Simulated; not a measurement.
# Gd2Bi4O8I2, a composed functional: a self-consistent calculation at fixed positions

Program: an electronic-structure code (development build), plane waves with its own PAW datasets. The cell is a slab in vacuum. It was generated, and needn't be a real material.

## Input

Lengths are in Å, energies in eV and positions fractional. Keys for the starting density, mixing and convergence are left out.

```yaml
crystal:
  lattice:
    - [3.946688, 0.0, 0.0]
    - [-0.039161, 9.586536, 0.0]
    - [0.0, 0.0, 23.63834491]
  atoms:
    - { symbol: Gd, position: [0.038246, 0.042023, 0.35958524] }
    - { symbol: Gd, position: [0.032348, 0.004217, 0.55310075] }
    - { symbol: Bi, position: [0.438403, 0.740113, 0.46051642] }
    - { symbol: Bi, position: [0.447183, 0.764787, 0.64041476] }
    - { symbol: Bi, position: [0.525868, 0.269654, 0.46675869] }
    - { symbol: Bi, position: [0.449834, 0.281505, 0.62330903] }
    - { symbol: O, position: [0.021328, 0.856034, 0.46873043] }
    - { symbol: O, position: [0.973724, 0.865471, 0.63273207] }
    - { symbol: O, position: [0.413177, 0.853051, 0.38144856] }
    - { symbol: O, position: [0.47348, 0.848134, 0.53954429] }
    - { symbol: O, position: [0.976638, 0.149243, 0.46809556] }
    - { symbol: O, position: [0.969519, 0.129937, 0.63296059] }
    - { symbol: O, position: [0.52237, 0.151531, 0.38041877] }
    - { symbol: O, position: [0.451823, 0.135173, 0.54772116] }
    - { symbol: I, position: [0.058081, 0.489119, 0.37947825] }
    - { symbol: I, position: [0.977052, 0.507496, 0.54403407] }
kpoints:
  mp_grid: { grid: [5, 2, 1], shift: [0.0, 0.0, 0.0] }
magnetization:
  spin_polarized: false
scf:
  occupations: { method: gaussian, width: 0.1423 }
  lower_state_search: "off"
hamiltonian:
  pseudopotentials: { kind: paw }
  xc: { exchange: { slater: 0.39, b88: 0.61 }, correlation: pbe }
efield:
  axis: 3
  dipole_correction: true
  amplitude: -0.068
basis:
  ecutwfc: 420
```

## Result

- Free energy: -86890.0679 eV per cell, -5430.6292 eV per atom (its zero depends on the PAW datasets)
- Energy extrapolated to zero smearing: -86889.6181 eV per cell
- Valence electrons: 178
- k-points at the start of the run: 6
- Spin: not polarised

Electrons near each atom are the smooth valence density's integral over a sphere (radii in Å: Gd 1.40, Bi 1.40, O 0.95, I 1.40). The spheres may overlap, only waves up to 11 Å⁻¹ are summed, and the values aren't ionic charges.

| Atom | Electrons |
|---|---|
| Gd 1 | 15.75 |
| Gd 2 | 16.01 |
| Bi 3 | 12.94 |
| Bi 4 | 12.69 |
| Bi 5 | 12.68 |
| Bi 6 | 12.57 |
| O 7 | 5.60 |
| O 8 | 5.59 |
| O 9 | 5.50 |
| O 10 | 5.57 |
| O 11 | 5.58 |
| O 12 | 5.48 |
| O 13 | 5.57 |
| O 14 | 5.64 |
| I 15 | 15.03 |
| I 16 | 15.04 |

Long-wave Fourier components of the smooth valence density, as its integral over the cell times exp(-iG·r), in electrons:

| h k l | d, Å | Re | Im |
|---|---|---|---|
| 0 0 1 | 23.638 | -145 | 1.77 |
| 0 0 2 | 11.819 | 69.0 | -3.06 |
| 0 1 0 | 9.586 | 26.1 | -4.49 |
| 0 1 1 | 8.884 | -24.5 | 5.13 |
| 0 1 -1 | 8.884 | -15.1 | 2.45 |
| 0 0 3 | 7.879 | 4.50 | 4.33 |
| 0 1 2 | 7.445 | 9.98 | -5.41 |
| 0 1 -2 | 7.445 | 1.30 | 2.19 |
| 0 1 3 | 6.087 | 7.36 | 5.06 |
| 0 1 -3 | 6.087 | 4.92 | -8.51 |
| 0 0 4 | 5.910 | -36.7 | -6.40 |
| 0 1 4 | 5.031 | -15.0 | -3.29 |
| 0 1 -4 | 5.031 | -1.05 | 12.9 |
| 0 2 0 | 4.793 | 0.28 | 0.40 |

This state isn't known to be the ground state.
